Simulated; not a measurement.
# DyAg2In, a composed functional: a self-consistent calculation at fixed positions

Program: an electronic-structure code (development build), plane waves with its own PAW datasets. The cell matches entry 1509789 of the Crystallography Open Database, at 1.043 times its volume per atom.

## Input

Lengths are in Å, energies in eV and positions fractional. Keys for the starting density, mixing and convergence are left out.

```yaml
crystal:
  lattice:
    - [0.0, 3.483266, 3.483266]
    - [3.483266, 0.0, 3.483266]
    - [3.483266, 3.483266, 0.0]
  atoms:
    - { symbol: Dy, position: [0.0, 0.0, 0.0] }
    - { symbol: Ag, position: [0.25, 0.25, 0.25] }
    - { symbol: Ag, position: [0.75, 0.75, 0.75] }
    - { symbol: In, position: [0.5, 0.5, 0.5] }
kpoints:
  mp_grid: { grid: [3, 3, 3], shift: [0, 0, 0] }
magnetization:
  spin_polarized: false
scf:
  occupations: { method: fermi_dirac }
hamiltonian:
  pseudopotentials: { kind: paw }
  xc:
    exchange: pbe
    correlation: pbe
    exx: { coeff: 0.385, omega: 0.282 }
basis:
  ecutwfc: 420
```

## Result

The hybrid ran on the mesh above. Its free energy and density were then corrected to a 5×5×5 mesh, by adding the change that a PBE run showed between the two meshes.

- Free energy: -31396.6603 eV per cell, -7849.1651 eV per atom (its zero depends on the PAW datasets)
- Valence electrons: 71
- Spin: not polarised

Electrons near each atom are the smooth valence density's integral over a sphere (radii in Å: Dy 1.40, Ag 1.40, In 1.40). The spheres may overlap, only waves up to 11 Å⁻¹ are summed, and the values aren't ionic charges.

| Atom | Electrons |
|---|---|
| Dy 1 | 18.01 |
| Ag 2 | 18.15 |
| Ag 3 | 18.15 |
| In 4 | 11.46 |

Long-wave Fourier components of the smooth valence density, as its integral over the cell times exp(-iG·r), in electrons:

| h k l | d, Å | Re | Im |
|---|---|---|---|
| 0 0 1 | 4.022 | 5.75 | 0.00 |
| 0 1 0 | 4.022 | 5.74 | 0.00 |
| 1 0 0 | 4.022 | 5.74 | 0.00 |
| 1 1 1 | 4.022 | 5.75 | 0.00 |
| 0 1 1 | 3.483 | -5.36 | 0.00 |
| 1 0 1 | 3.483 | -5.36 | 0.00 |
| 1 1 0 | 3.483 | -5.34 | 0.00 |
| 0 1 -1 | 2.463 | 38.5 | 0.00 |
| 1 0 -1 | 2.463 | 38.5 | 0.00 |
| 1 1 2 | 2.463 | 38.5 | 0.00 |
| 1 2 1 | 2.463 | 38.5 | 0.00 |
| 1 -1 0 | 2.463 | 38.4 | 0.00 |
| 2 1 1 | 2.463 | 38.5 | 0.00 |
| 0 1 2 | 2.100 | 4.31 | 0.00 |

This state isn't known to be the ground state.
